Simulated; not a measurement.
# GaMn3N, HSE06: a self-consistent calculation at fixed positions

Program: an electronic-structure code (development build), plane waves with its own PAW datasets. The cell is strained, with displaced atoms. It was generated, and needn't be a real material.

## Input

Lengths are in Å, energies in eV and positions fractional. Keys for the starting density, mixing and convergence are left out.

```yaml
crystal:
  lattice:
    - [3.813811, -0.081877, 0.021093]
    - [-0.081877, 3.756283, -0.11166]
    - [0.021093, -0.11166, 3.892175]
  atoms:
    - { symbol: Ga, position: [0.982531, 0.969957, 0.990462] }
    - { symbol: Mn, position: [0.005521, 0.501473, 0.490786], spin: 4.5 }
    - { symbol: Mn, position: [0.508937, 0.99287, 0.488011], spin: 4.5 }
    - { symbol: Mn, position: [0.469286, 0.482247, 0.972637], spin: 4.5 }
    - { symbol: "N", position: [0.520046, 0.520111, 0.489413] }
kpoints:
  mp_grid: { grid: [5, 5, 5], shift: [0, 0, 0] }
magnetization:
  spin_polarized: true
scf:
  occupations: { method: fermi_dirac, width: 0.0282 }
hamiltonian:
  pseudopotentials: { kind: paw }
  xc: hse06
basis:
  ecutwfc: 420
```

## Result

- Free energy: -15861.3852 eV per cell, -3172.2770 eV per atom (its zero depends on the PAW datasets)
- Energy extrapolated to zero smearing: -15861.3842 eV per cell
- Valence electrons: 63
- k-points at the start of the run: 63
- Spin: collinear
- Total spin moment of the cell: about 3.5 μB

Electrons near each atom are the smooth valence density's integral over a sphere (radii in Å: Ga 1.40, Mn 1.40, N 1.02). The spheres may overlap, only waves up to 11 Å⁻¹ are summed, and the values aren't ionic charges. The spin moments are the program's own, from other spheres that don't overlap.

| Atom | Electrons | Spin moment, μB |
|---|---|---|
| Ga 1 | 12.42 | -0.09 |
| Mn 2 | 15.22 | 3.01 |
| Mn 3 | 15.33 | -2.92 |
| Mn 4 | 15.07 | 3.12 |
| N 5 | 5.40 | -0.03 |

Long-wave Fourier components of the smooth valence density, as the integral over the cell of the density times exp(-iG·r), in electrons:

| h k l | d, Å | Re | Im |
|---|---|---|---|
| 0 0 1 | 3.887 | -5.62 | 0.82 |
| 1 0 0 | 3.811 | -5.22 | -0.40 |
| 0 1 0 | 3.749 | -5.48 | 1.74 |
| 0 1 -1 | 2.780 | 1.89 | 0.74 |
| 1 0 1 | 2.734 | 2.49 | -2.29 |
| 1 -1 0 | 2.732 | 1.98 | 1.37 |
| 1 0 -1 | 2.709 | 1.84 | -0.76 |
| 0 1 1 | 2.623 | 2.09 | -1.47 |
| 1 1 0 | 2.617 | 1.02 | 5.08 |
| 1 -1 1 | 2.288 | 30.3 | 1.88 |
| 1 1 -1 | 2.206 | 29.5 | 2.09 |
| 1 -1 -1 | 2.185 | 29.2 | -3.71 |
| 1 1 1 | 2.137 | 27.6 | 7.31 |
| 0 0 2 | 1.944 | 30.0 | 5.48 |

This state isn't known to be the ground state.
